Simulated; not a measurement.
# ErRh3Si2, ωPBEh: a self-consistent calculation at fixed positions

Program: an electronic-structure code (development build), plane waves with its own PAW datasets. The cell is a known structure type with other elements put in, at an estimated volume. It was generated, and needn't be a real material.

## Input

Lengths are in Å, energies in eV and positions fractional. Keys for the starting density, mixing and convergence are left out.

```yaml
crystal:
  lattice:
    - [5.789905, 0.0, 0.0]
    - [-2.894952, 5.014206, 0.0]
    - [0.0, 0.0, 3.31731]
  atoms:
    - { symbol: Er, position: [0.0, 0.0, 0.0] }
    - { symbol: Rh, position: [0.5, 0.0, 0.5] }
    - { symbol: Rh, position: [0.5, 0.5, 0.5] }
    - { symbol: Rh, position: [0.0, 0.5, 0.5] }
    - { symbol: Si, position: [0.33333, 0.66667, 0.0] }
    - { symbol: Si, position: [0.66667, 0.33333, 0.0] }
kpoints:
  mp_grid: { grid: [2, 2, 4], shift: [0, 0, 0] }
magnetization:
  spin_polarized: false
scf:
  occupations: { method: fermi_dirac }
hamiltonian:
  pseudopotentials: { kind: paw }
  xc: wpbeh
basis:
  ecutwfc: 420
```

## Result

The hybrid ran on the mesh above. Its free energy and density were then corrected to a 4×4×5 mesh, by adding the change that a PBE run showed between the two meshes.

- Free energy: -32563.5452 eV per cell, -5427.2575 eV per atom (its zero depends on the PAW datasets)
- Valence electrons: 81
- Spin: not polarised

Electrons near each atom are the smooth valence density's integral over a sphere (radii in Å: Er 1.40, Rh 1.40, Si 1.40). The spheres may overlap, only waves up to 11 Å⁻¹ are summed, and the values aren't ionic charges.

| Atom | Electrons |
|---|---|
| Er 1 | 20.01 |
| Rh 2 | 16.66 |
| Rh 3 | 16.66 |
| Rh 4 | 16.66 |
| Si 5 | 4.14 |
| Si 6 | 4.14 |

Long-wave Fourier components of the smooth valence density, as the integral over the cell of the density times exp(-iG·r), in electrons:

| h k l | d, Å | Re | Im |
|---|---|---|---|
| 0 1 0 | 5.014 | 1.66 | 0.00 |
| 1 0 0 | 5.014 | 1.66 | 0.00 |
| 1 -1 0 | 5.014 | 1.66 | 0.00 |
| 0 0 1 | 3.317 | -16.5 | 0.00 |
| 1 1 0 | 2.895 | 5.62 | 0.00 |
| 1 -2 0 | 2.895 | 5.63 | 0.00 |
| 2 -1 0 | 2.895 | 5.63 | 0.00 |
| 0 1 1 | 2.767 | 23.0 | 0.00 |
| 0 1 -1 | 2.767 | 23.0 | 0.00 |
| 1 0 1 | 2.767 | 23.0 | 0.00 |
| 1 0 -1 | 2.767 | 23.0 | 0.00 |
| 1 -1 1 | 2.767 | 23.0 | 0.00 |
| 1 -1 -1 | 2.767 | 23.0 | 0.00 |
| 0 2 0 | 2.507 | 39.4 | 0.00 |

This state isn't known to be the ground state. Spin polarisation was switched off, and a magnetic state may lie much lower.
